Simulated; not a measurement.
# As4Nd2Ni4, BLYP: a self-consistent calculation at fixed positions

Program: an electronic-structure code (development build), plane waves with its own PAW datasets. The cell is strained, with displaced atoms. It was generated, and needn't be a real material.

## Input

Lengths are in Å, energies in eV and positions fractional. Keys for the starting density, mixing and convergence are left out.

```yaml
crystal:
  lattice:
    - [4.046854, 0.001348, -0.029036]
    - [0.001348, 4.10837, -0.027284]
    - [-0.070743, -0.066475, 9.937951]
  atoms:
    - { symbol: As, position: [0.764977, 0.271205, 0.503165] }
    - { symbol: As, position: [0.290451, 0.803691, 0.490997] }
    - { symbol: As, position: [0.23486, 0.231143, 0.884123] }
    - { symbol: As, position: [0.747118, 0.782604, 0.121109] }
    - { symbol: Nd, position: [0.309017, 0.22847, 0.196072] }
    - { symbol: Nd, position: [0.704615, 0.790238, 0.742746] }
    - { symbol: Ni, position: [0.676938, 0.266339, 0.99801] }
    - { symbol: Ni, position: [0.245331, 0.789788, 0.010219] }
    - { symbol: Ni, position: [0.25274, 0.224412, 0.620839] }
    - { symbol: Ni, position: [0.76185, 0.802113, 0.363011] }
kpoints:
  mp_grid: { grid: [5, 5, 2], shift: [0.5, 0.0, 0.5] }
magnetization:
  spin_polarized: false
scf:
  occupations: { method: fermi_dirac }
  lower_state_search: "off"
hamiltonian:
  pseudopotentials: { kind: paw }
  xc: blyp
basis:
  ecutwfc: 420
```

## Result

- Free energy: -57563.0727 eV per cell, -5756.3073 eV per atom (its zero depends on the PAW datasets)
- Energy extrapolated to zero smearing: -57562.5192 eV per cell
- Valence electrons: 160
- k-points at the start of the run: 25
- Spin: not polarised

Electrons near each atom are the smooth valence density's integral over a sphere (radii in Å: As 1.40, Nd 1.40, Ni 1.38). The spheres may overlap, only waves up to 11 Å⁻¹ are summed, and the values aren't ionic charges.

| Atom | Electrons |
|---|---|
| As 1 | 14.34 |
| As 2 | 14.44 |
| As 3 | 14.66 |
| As 4 | 14.63 |
| Nd 5 | 11.82 |
| Nd 6 | 11.60 |
| Ni 7 | 18.28 |
| Ni 8 | 18.22 |
| Ni 9 | 18.14 |
| Ni 10 | 17.93 |

Long-wave Fourier components of the smooth valence density, as its integral over the cell times exp(-iG·r), in electrons:

| h k l | d, Å | Re | Im |
|---|---|---|---|
| 0 0 1 | 9.937 | 7.02 | -2.29 |
| 0 0 2 | 4.968 | 39.8 | -8.40 |
| 0 1 0 | 4.108 | 19.4 | -1.99 |
| 1 0 0 | 4.046 | -12.2 | -1.04 |
| 0 1 -1 | 3.814 | -24.3 | 0.26 |
| 0 1 1 | 3.779 | 20.4 | -4.12 |
| 1 0 -1 | 3.767 | -25.1 | -4.39 |
| 1 0 1 | 3.729 | 14.6 | -3.47 |
| 0 0 3 | 3.312 | 9.91 | -2.93 |
| 0 1 -2 | 3.187 | 10.8 | -6.29 |
| 1 0 -2 | 3.160 | 7.62 | -9.89 |
| 0 1 2 | 3.146 | -8.40 | -5.28 |
| 1 0 2 | 3.116 | -14.6 | -2.38 |
| 1 1 0 | 2.884 | -13.7 | -1.67 |

This state isn't known to be the ground state.
